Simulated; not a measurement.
# NaAg2BiS4, PBE: a self-consistent calculation at fixed positions

Program: an electronic-structure code (development build), plane waves with its own PAW datasets. The cell is a known structure type with other elements put in, then strained and with its atoms displaced. It was generated, and needn't be a real material.

## Input

Lengths are in Å, energies in eV and positions fractional. Keys for the starting density, mixing and convergence are left out.

```yaml
crystal:
  lattice:
    - [-3.242373, 3.192759, 3.931126]
    - [3.275426, -3.27952, 4.028615]
    - [3.281871, 3.319017, -4.001721]
  atoms:
    - { symbol: Na, position: [0.515457, 0.463577, 0.966676] }
    - { symbol: Ag, position: [0.739499, 0.249622, 0.523813] }
    - { symbol: Ag, position: [0.247736, 0.728957, 0.466332] }
    - { symbol: Bi, position: [0.982766, 0.009683, 0.991651] }
    - { symbol: S, position: [0.327073, 0.354221, 0.368553] }
    - { symbol: S, position: [0.666808, 0.063819, 0.029219] }
    - { symbol: S, position: [0.994339, 0.972074, 0.599723] }
    - { symbol: S, position: [0.068209, 0.716863, 0.010893] }
kpoints:
  mp_grid: { grid: [4, 4, 4], shift: [0.5, 0.0, 0.0] }
magnetization:
  spin_polarized: false
scf:
  occupations: { method: fermi_dirac, width: 0.0978 }
  lower_state_search: "off"
hamiltonian:
  pseudopotentials: { kind: paw }
  xc: pbe
basis:
  ecutwfc: 420
```

## Result

- Free energy: -32667.4354 eV per cell, -4083.4294 eV per atom (its zero depends on the PAW datasets)
- Energy extrapolated to zero smearing: -32667.4353 eV per cell
- Valence electrons: 86
- k-points at the start of the run: 32
- Spin: not polarised

Electrons near each atom are the smooth valence density's integral over a sphere (radii in Å: Na 1.40, Ag 1.40, Bi 1.40, S 1.32). The spheres may overlap, only waves up to 11 Å⁻¹ are summed, and the values aren't ionic charges.

| Atom | Electrons |
|---|---|
| Na 1 | 8.16 |
| Ag 2 | 18.06 |
| Ag 3 | 18.21 |
| Bi 4 | 14.07 |
| S 5 | 5.79 |
| S 6 | 5.78 |
| S 7 | 5.50 |
| S 8 | 5.99 |

Long-wave Fourier components of the smooth valence density, as its integral over the cell times exp(-iG·r), in electrons:

| h k l | d, Å | Re | Im |
|---|---|---|---|
| 0 1 -1 | 5.094 | 4.48 | -1.05 |
| 0 1 0 | 5.082 | 6.76 | -2.77 |
| 1 0 -1 | 5.040 | 12.7 | 3.27 |
| 1 0 0 | 4.986 | 7.04 | 0.15 |
| 0 0 1 | 4.648 | -10.5 | -0.52 |
| 1 -1 0 | 4.592 | -10.9 | -0.49 |
| 1 1 -1 | 3.979 | -16.6 | -1.82 |
| 1 -1 -1 | 3.278 | 30.6 | -4.81 |
| 1 -1 1 | 3.255 | 33.9 | 0.57 |
| 0 2 -1 | 3.039 | 36.3 | -4.45 |
| 1 1 -2 | 3.037 | 40.2 | 7.63 |
| 1 1 0 | 3.009 | 41.2 | 12.3 |
| 2 0 -1 | 2.976 | 36.5 | -8.76 |
| 0 1 -2 | 2.764 | 7.89 | 6.01 |

This state isn't known to be the ground state.
